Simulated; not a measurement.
# Mn2S2, PBE +U: a self-consistent calculation at fixed positions

Program: an electronic-structure code (development build), plane waves with its own PAW datasets. The cell is a known structure type with other elements put in, at an estimated volume. It was generated, and needn't be a real material.

## Input

Lengths are in Å, energies in eV and positions fractional. Keys for the starting density, mixing and convergence are left out.

```yaml
crystal:
  lattice:
    - [2.61195497, 2.61195497, 0.0]
    - [-2.61195497, 2.61195497, 0.0]
    - [0.0, 0.0, 5.22390993]
  atoms:
    - { symbol: Mn, position: [0.0, 0.0, 0.0], spin: 5.0 }
    - { symbol: Mn, position: [0.5, 0.5, 0.5], spin: -5.0 }
    - { symbol: S, position: [0.0, 0.0, 0.5] }
    - { symbol: S, position: [0.5, 0.5, 0.0] }
kpoints:
  mp_grid: { grid: [5, 5, 4], shift: [0.5, 0.5, 0.5] }
magnetization:
  spin_polarized: true
scf:
  occupations: { method: fermi_dirac, width: 0.0135 }
hamiltonian:
  pseudopotentials: { kind: paw }
  xc: pbe
  hubbard:
    projectors: all-electron-ortho-atomic
    sites: [{ species: Mn, l: d, u_eff: 6.42 }]
basis:
  ecutwfc: 420
```

## Result

- Free energy: -9601.6382 eV per cell, -2400.4095 eV per atom (its zero depends on the PAW datasets)
- Energy extrapolated to zero smearing: -9601.6382 eV per cell
- Valence electrons: 42
- k-points at the start of the run: 12
- Spin: collinear
- Total spin moment of the cell: about 0.0 μB

Electrons near each atom are the smooth valence density's integral over a sphere (radii in Å: Mn 1.40, S 1.32). The spheres may overlap, only waves up to 11 Å⁻¹ are summed, and the values aren't ionic charges. The spin moments are the program's own, from other spheres that don't overlap.

| Atom | Electrons | Spin moment, μB |
|---|---|---|
| Mn 1 | 13.84 | 4.55 |
| Mn 2 | 13.84 | -4.55 |
| S 3 | 5.49 | -0.02 |
| S 4 | 5.49 | 0.02 |

Long-wave Fourier components of the smooth valence density, as its integral over the cell times exp(-iG·r), in electrons:

| h k l | d, Å | Re | Im |
|---|---|---|---|
| 0 1 1 | 3.016 | 15.2 | 0.00 |
| 0 1 -1 | 3.016 | 15.2 | 0.00 |
| 1 0 1 | 3.016 | 15.2 | 0.00 |
| 1 0 -1 | 3.016 | 15.2 | 0.00 |
| 1 1 0 | 2.612 | 22.9 | 0.00 |
| 1 -1 0 | 2.612 | 22.9 | 0.00 |
| 0 0 2 | 2.612 | 22.8 | 0.00 |
| 0 2 0 | 1.847 | 14.9 | 0.00 |
| 2 0 0 | 1.847 | 14.9 | 0.00 |
| 1 1 2 | 1.847 | 14.9 | 0.00 |
| 1 1 -2 | 1.847 | 14.9 | 0.00 |
| 1 -1 2 | 1.847 | 14.9 | 0.00 |
| 1 -1 -2 | 1.847 | 14.9 | 0.00 |
| 1 2 1 | 1.575 | 11.3 | 0.00 |

This state isn't known to be the ground state.
